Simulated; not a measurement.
# Sr2CrClO2, PBE +U with spin-orbit coupling: a self-consistent calculation at fixed positions

Program: an electronic-structure code (development build), plane waves with its own PAW datasets. The cell is a known structure type with other elements put in, at an estimated volume. It was generated, and needn't be a real material.

## Input

Lengths are in Å, energies in eV and positions fractional. Keys for the starting density, mixing and convergence are left out.

```yaml
crystal:
  lattice:
    - [1.977984, 3.425965, 0.0]
    - [-1.977984, 3.425965, 0.0]
    - [-1.977984, 1.141985, 9.344115]
  atoms:
    - { symbol: Sr, position: [0.7467, 0.5066, 0.2401] }
    - { symbol: Sr, position: [0.2533, 0.4934, 0.7599] }
    - { symbol: Cr, position: [0.5, 0.0, 0.5], spin: 3, spin_axis: [0.49432, -0.86918, 0.01339] }
    - { symbol: Cl, position: [0.0, 0.0, 0.0] }
    - { symbol: O, position: [0.436, 0.128, 0.308] }
    - { symbol: O, position: [0.564, 0.872, 0.692] }
kpoints:
  mp_grid: { grid: [5, 5, 2], shift: [0.0, 0.0, 0.0] }
magnetization:
  noncollinear: true
  spin_orbit: true
scf:
  occupations: { method: fermi_dirac, width: 0.1379 }
hamiltonian:
  pseudopotentials: { kind: paw_fr }
  xc: pbe
  hubbard:
    projectors: all-electron-ortho-atomic
    sites: [{ species: Cr, l: d, u_eff: 4.89 }]
basis:
  ecutwfc: 420
```

## Result

- Free energy: -12686.9975 eV per cell, -2114.4996 eV per atom (its zero depends on the PAW datasets)
- Energy extrapolated to zero smearing: -12686.9724 eV per cell
- Valence electrons: 53
- k-points at the start of the run: 26
- Spin: spinor wavefunctions
- Total spin moment of the cell: about (2.2, -3.9, 0.1) μB

Electrons near each atom are the smooth valence density's integral over a sphere (radii in Å: Sr 1.40, Cr 1.40, Cl 1.28, O 0.95). The spheres may overlap, only waves up to 11 Å⁻¹ are summed, and the values aren't ionic charges. The spin moments are the program's own, under a smooth weight round each atom that overlaps its neighbours', so an atom can show some of a neighbour's spin and they needn't add up to the total.

| Atom | Electrons | Spin moment (x, y, z), μB |
|---|---|---|
| Sr 1 | 8.16 | 0.01, -0.02, 0.00 |
| Sr 2 | 8.16 | 0.01, -0.02, 0.00 |
| Cr 3 | 14.00 | 1.68, -2.95, 0.04 |
| Cl 4 | 6.23 | 0.00, 0.00, 0.00 |
| O 5 | 5.78 | 0.16, -0.28, 0.00 |
| O 6 | 5.78 | 0.16, -0.28, 0.00 |

Eigenvalues of the Hubbard occupation matrices (spin and orbital together):

- Cr 3 3d: 0.00 0.00 0.09 0.09 0.19 0.49 0.98 0.98 0.99 0.99

Long-wave Fourier components of the smooth valence density, as its integral over the cell times exp(-iG·r), in electrons:

| h k l | d, Å | Re | Im |
|---|---|---|---|
| 0 0 1 | 9.344 | -9.81 | 0.00 |
| 0 0 2 | 4.672 | -5.00 | 0.00 |
| 0 1 1 | 3.401 | -15.3 | 0.00 |
| 1 0 0 | 3.401 | -15.3 | 0.00 |
| 1 1 0 | 3.401 | -15.3 | 0.00 |
| 0 1 0 | 3.328 | 10.3 | 0.00 |
| 1 0 -1 | 3.328 | 10.3 | 0.00 |
| 1 1 1 | 3.328 | 10.3 | 0.00 |
| 0 0 3 | 3.115 | 0.69 | 0.00 |
| 0 1 2 | 3.078 | 22.4 | 0.00 |
| 1 0 1 | 3.078 | 22.4 | 0.00 |
| 1 1 -1 | 3.078 | 22.4 | 0.00 |
| 0 1 -1 | 2.923 | -2.85 | 0.00 |
| 1 0 -2 | 2.923 | -2.85 | 0.00 |

This state isn't known to be the ground state.
